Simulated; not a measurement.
# SnTlK2S4Se, a composed functional: a self-consistent calculation at fixed positions

Program: an electronic-structure code (development build), plane waves with its own PAW datasets. The cell is a crystal's, with a point defect. It was generated, and needn't be a real material.

## Input

Lengths are in Å, energies in eV and positions fractional. Keys for the starting density, mixing and convergence are left out.

```yaml
crystal:
  lattice:
    - [-3.932235, 4.161695, 3.47142]
    - [4.009091, -4.167035, 3.566842]
    - [3.879093, 4.113893, -3.477618]
  atoms:
    - { symbol: Sn, position: [0.500513, 0.50104, 0.999927] }
    - { symbol: Tl, position: [0.994055, 0.987217, 0.992557] }
    - { symbol: K, position: [0.491487, 0.000595, 0.491379] }
    - { symbol: K, position: [0.999535, 0.508433, 0.502554] }
    - { symbol: S, position: [0.572738, 0.556223, 0.658642] }
    - { symbol: S, position: [0.433153, 0.092485, 0.997891] }
    - { symbol: S, position: [0.912965, 0.915364, 0.341614] }
    - { symbol: S, position: [0.115368, 0.441938, 0.012074] }
    - { symbol: Se, position: [0.439413, 0.432497, 0.321696] }
kpoints:
  mp_grid: { grid: [2, 2, 2], shift: [0, 0, 0] }
magnetization:
  spin_polarized: false
scf:
  occupations: { method: fermi_dirac }
hamiltonian:
  pseudopotentials: { kind: paw }
  xc: { preset: r2scan0, exx: 0.294 }
total_charge: -2
basis:
  ecutwfc: 500
```

## Result

The hybrid ran on the mesh above. Its free energy and density were then corrected to a 4×4×3 mesh, by adding the change that an r2SCAN run showed between the two meshes.

- Free energy: -29663.7308 eV per cell, -3295.9701 eV per atom (its zero depends on the PAW datasets)
- Valence electrons: 87
- k-points at the start of the run: 8
- Spin: not polarised

Electrons near each atom are the smooth valence density's integral over a sphere (radii in Å: Sn 1.40, Tl 1.40, K 1.40, S 1.32, Se 1.40). The spheres may overlap, only waves up to 11 Å⁻¹ are summed, and the values aren't ionic charges.

| Atom | Electrons |
|---|---|
| Sn 1 | 12.54 |
| Tl 2 | 11.46 |
| K 3 | 7.85 |
| K 4 | 7.85 |
| S 5 | 5.91 |
| S 6 | 5.46 |
| S 7 | 5.40 |
| S 8 | 5.48 |
| Se 9 | 15.95 |

Long-wave Fourier components of the smooth valence density, as its integral over the cell times exp(-iG·r), in electrons:

| h k l | d, Å | Re | Im |
|---|---|---|---|
| 1 -1 0 | 5.747 | 26.8 | -2.07 |
| 0 0 1 | 5.672 | 6.20 | -12.8 |
| 0 1 -1 | 5.364 | 8.75 | -8.14 |
| 1 0 0 | 5.357 | -14.9 | -5.69 |
| 0 1 0 | 5.309 | -14.4 | -4.75 |
| 1 0 -1 | 5.194 | 8.30 | -9.80 |
| 1 -1 1 | 4.138 | 17.8 | -10.0 |
| 1 -1 -1 | 3.943 | 16.9 | 11.7 |
| 1 1 -1 | 3.518 | 3.78 | 4.59 |
| 1 -2 1 | 3.279 | 7.65 | -3.28 |
| 2 -1 0 | 3.248 | -10.6 | 5.80 |
| 1 0 1 | 3.248 | -0.86 | 3.27 |
| 0 1 -2 | 3.224 | 2.11 | 1.44 |
| 1 -2 0 | 3.216 | -11.2 | -3.84 |

This state isn't known to be the ground state.
